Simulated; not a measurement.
# Mo4S8, PBE +U: a self-consistent calculation at fixed positions

Program: an electronic-structure code (development build), plane waves with its own PAW datasets. The cell matches entry 1531960 of the Crystallography Open Database, at 1.008 times its volume per atom.

## Input

Lengths are in Å, energies in eV and positions fractional. Keys for the starting density, mixing and convergence are left out.

```yaml
crystal:
  lattice:
    - [1.58857083, 2.75148088, 0.0]
    - [4.7657125, -2.75148088, 0.0]
    - [0.0, 0.0, 12.35566233]
  atoms:
    - { symbol: Mo, position: [0.0, 0.3333, 0.25], spin: 2.0 }
    - { symbol: Mo, position: [0.5, 0.8333, 0.25], spin: 2.0 }
    - { symbol: Mo, position: [0.49995, 0.16665, 0.75], spin: 2.0 }
    - { symbol: Mo, position: [0.99995, 0.66665, 0.75], spin: 2.0 }
    - { symbol: S, position: [0.0, 0.3333, 0.623] }
    - { symbol: S, position: [0.5, 0.8333, 0.623] }
    - { symbol: S, position: [0.49995, 0.16665, 0.123] }
    - { symbol: S, position: [0.99995, 0.66665, 0.123] }
    - { symbol: S, position: [0.0, 0.3333, 0.877] }
    - { symbol: S, position: [0.5, 0.8333, 0.877] }
    - { symbol: S, position: [5.0e-05, 0.66665, 0.377] }
    - { symbol: S, position: [0.50005, 0.16665, 0.377] }
kpoints:
  mp_grid: { grid: [6, 3, 2], shift: [0.5, 0.5, 0.5] }
magnetization:
  spin_polarized: true
scf:
  occupations: { method: fermi_dirac, width: 0.0131 }
  lower_state_search: "off"
hamiltonian:
  pseudopotentials: { kind: paw }
  xc: pbe
  hubbard:
    projectors: all-electron-ortho-atomic
    sites: [{ species: Mo, l: d, u_eff: 3.51 }]
basis:
  ecutwfc: 420
```

## Result

- Free energy: -27033.7267 eV per cell, -2252.8106 eV per atom (its zero depends on the PAW datasets)
- Energy extrapolated to zero smearing: -27033.7267 eV per cell
- Valence electrons: 104
- k-points at the start of the run: 18
- Spin: collinear, with every site's spin moment under 0.01 μB

Electrons near each atom are the smooth valence density's integral over a sphere (radii in Å: Mo 1.40, S 1.32). The spheres may overlap, only waves up to 11 Å⁻¹ are summed, and the values aren't ionic charges.

| Atom | Electrons |
|---|---|
| Mo 1 | 12.91 |
| Mo 2 | 12.91 |
| Mo 3 | 12.91 |
| Mo 4 | 12.91 |
| S 5 | 5.46 |
| S 6 | 5.46 |
| S 7 | 5.46 |
| S 8 | 5.46 |
| S 9 | 5.46 |
| S 10 | 5.46 |
| S 11 | 5.46 |
| S 12 | 5.46 |

Long-wave Fourier components of the smooth valence density, as its integral over the cell times exp(-iG·r), in electrons:

| h k l | d, Å | Re | Im |
|---|---|---|---|
| 0 0 2 | 6.178 | -46.6 | 0.00 |
| 0 0 4 | 3.089 | 9.98 | 0.00 |
| 0 2 0 | 2.752 | -23.0 | -0.01 |
| 1 1 0 | 2.752 | -23.0 | -0.01 |
| 1 -1 0 | 2.752 | -23.0 | 0.00 |
| 0 2 1 | 2.686 | 13.3 | 0.00 |
| 0 2 -1 | 2.686 | -13.3 | 0.00 |
| 1 1 1 | 2.686 | -13.3 | -0.01 |
| 1 1 -1 | 2.686 | 13.3 | 0.00 |
| 1 -1 1 | 2.686 | 13.3 | 0.00 |
| 1 -1 -1 | 2.686 | -13.3 | 0.00 |
| 0 2 2 | 2.514 | 12.2 | 0.00 |
| 0 2 -2 | 2.514 | 12.2 | 0.00 |
| 1 1 2 | 2.514 | 12.2 | 0.01 |

This state isn't known to be the ground state.
